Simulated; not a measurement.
# N2, PBE: a self-consistent calculation at fixed positions

Program: an electronic-structure code (development build), plane waves with its own PAW datasets. The cell is a crystal's, with a point defect. It was generated, and needn't be a real material.

## Input

Lengths are in Å, energies in eV and positions fractional. Keys for the starting density, mixing and convergence are left out.

```yaml
crystal:
  lattice:
    - [0.028949, 2.840302, 2.764842]
    - [2.751678, 0.011445, 2.782346]
    - [2.81073, 2.916858, -0.047608]
  atoms:
    - { symbol: "N", position: [0.298705, 0.27548, 0.241013] }
    - { symbol: "N", position: [0.703905, 0.704632, 0.775043] }
kpoints:
  mp_grid: { grid: [6, 6, 5], shift: [0.5, 0.5, 0.5] }
magnetization:
  spin_polarized: false
scf:
  occupations: { method: fermi_dirac }
  lower_state_search: "off"
hamiltonian:
  pseudopotentials: { kind: paw }
  xc: pbe
basis:
  ecutwfc: 420
```

## Result

- Free energy: -756.4574 eV per cell, -378.2287 eV per atom (its zero depends on the PAW datasets)
- Energy extrapolated to zero smearing: -756.4322 eV per cell
- Valence electrons: 10
- k-points at the start of the run: 90
- Spin: not polarised

Electrons near each atom are the smooth valence density's integral over a sphere (radii in Å: N 1.02). The spheres may overlap, only waves up to 11 Å⁻¹ are summed, and the values aren't ionic charges.

| Atom | Electrons |
|---|---|
| N 1 | 3.94 |
| N 2 | 3.94 |

Long-wave Fourier components of the smooth valence density, as its integral over the cell times exp(-iG·r), in electrons:

| h k l | d, Å | Re | Im |
|---|---|---|---|
| 0 0 1 | 3.316 | 0.71 | -0.04 |
| 1 1 1 | 3.243 | 2.65 | 0.01 |
| 0 1 0 | 3.224 | -1.45 | -0.09 |
| 1 0 0 | 3.200 | -1.92 | 0.02 |
| 1 0 1 | 2.871 | -5.78 | 0.34 |
| 1 1 0 | 2.797 | -4.98 | -0.27 |
| 0 1 1 | 2.766 | -5.64 | -0.07 |
| 0 1 -1 | 2.027 | 3.52 | 0.40 |
| 1 1 2 | 2.023 | 3.58 | -0.17 |
| 2 1 1 | 1.981 | 2.75 | -0.01 |
| 1 0 -1 | 1.977 | 3.29 | 0.14 |
| 1 -1 0 | 1.962 | 3.53 | -0.25 |
| 1 2 1 | 1.956 | 2.84 | 0.19 |
| 1 0 2 | 1.749 | 0.19 | -0.02 |

This state isn't known to be the ground state.
